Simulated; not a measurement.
# Na2Er2O4Lu2H4, PBE: a self-consistent calculation at fixed positions

Program: an electronic-structure code (development build), plane waves with its own PAW datasets. The cell is a stack of two films. It was generated, and needn't be a real material.

## Input

Lengths are in Å, energies in eV and positions fractional. Keys for the starting density, mixing and convergence are left out.

```yaml
crystal:
  lattice:
    - [3.494031, -0.080697, -0.020284]
    - [1.8169, -3.0225, -0.01883]
    - [-0.101288, 0.050095, 17.280758]
  atoms:
    - { symbol: Na, position: [0.249326, 0.112238, 0.254949] }
    - { symbol: Na, position: [0.911538, 0.814235, 0.543628] }
    - { symbol: Er, position: [0.84323, 0.87161, 0.110647] }
    - { symbol: Er, position: [0.566605, 0.558082, 0.419012] }
    - { symbol: O, position: [0.184145, 0.21327, 0.029332] }
    - { symbol: O, position: [0.853421, 0.855758, 0.339797] }
    - { symbol: O, position: [0.514857, 0.477791, 0.166538] }
    - { symbol: O, position: [0.14807, 0.194596, 0.449185] }
    - { symbol: Lu, position: [0.550329, 0.570371, 0.78758] }
    - { symbol: Lu, position: [0.882144, 0.711633, 0.964086] }
    - { symbol: H, position: [0.574874, 0.390296, 0.635954] }
    - { symbol: H, position: [0.850771, 0.728564, 0.828289] }
    - { symbol: H, position: [0.242785, 0.087681, 0.742248] }
    - { symbol: H, position: [0.662585, 0.364124, 0.915554] }
kpoints:
  mp_grid: { grid: [6, 6, 1], shift: [0.5, 0.0, 0.5] }
magnetization:
  spin_polarized: false
scf:
  occupations: { method: fermi_dirac }
  lower_state_search: "off"
hamiltonian:
  pseudopotentials: { kind: paw }
  xc: pbe
basis:
  ecutwfc: 420
```

## Result

- Free energy: -58948.8106 eV per cell, -4210.6293 eV per atom (its zero depends on the PAW datasets)
- Energy extrapolated to zero smearing: -58948.2961 eV per cell
- Valence electrons: 140
- k-points at the start of the run: 18
- Spin: not polarised

Electrons near each atom are the smooth valence density's integral over a sphere (radii in Å: Na 1.40, Er 1.40, O 0.95, Lu 1.40, H 0.66). The spheres may overlap, only waves up to 11 Å⁻¹ are summed, and the values aren't ionic charges.

| Atom | Electrons |
|---|---|
| Na 1 | 8.42 |
| Na 2 | 8.34 |
| Er 3 | 20.48 |
| Er 4 | 20.91 |
| O 5 | 5.81 |
| O 6 | 5.59 |
| O 7 | 5.73 |
| O 8 | 5.92 |
| Lu 9 | 23.19 |
| Lu 10 | 23.52 |
| H 11 | 0.58 |
| H 12 | 0.81 |
| H 13 | 0.74 |
| H 14 | 0.71 |

Long-wave Fourier components of the smooth valence density, as its integral over the cell times exp(-iG·r), in electrons:

| h k l | d, Å | Re | Im |
|---|---|---|---|
| 0 0 1 | 17.280 | 19.2 | -11.5 |
| 0 0 2 | 8.640 | 16.9 | 16.6 |
| 0 0 3 | 5.760 | -10.5 | -32.6 |
| 0 0 4 | 4.320 | 9.48 | 3.63 |
| 0 0 5 | 3.456 | 24.6 | 19.8 |
| 1 1 0 | 3.075 | -2.38 | 1.06 |
| 1 1 -1 | 3.034 | -29.3 | 10.7 |
| 1 1 1 | 3.021 | -10.8 | 27.5 |
| 0 1 0 | 2.980 | -15.0 | 34.9 |
| 1 0 0 | 2.953 | -0.89 | 28.6 |
| 0 1 -1 | 2.939 | 11.6 | 32.6 |
| 0 1 1 | 2.934 | -1.91 | -5.81 |
| 1 0 -1 | 2.914 | 19.9 | 21.7 |
| 1 1 -2 | 2.909 | -46.2 | 13.9 |

This state isn't known to be the ground state.
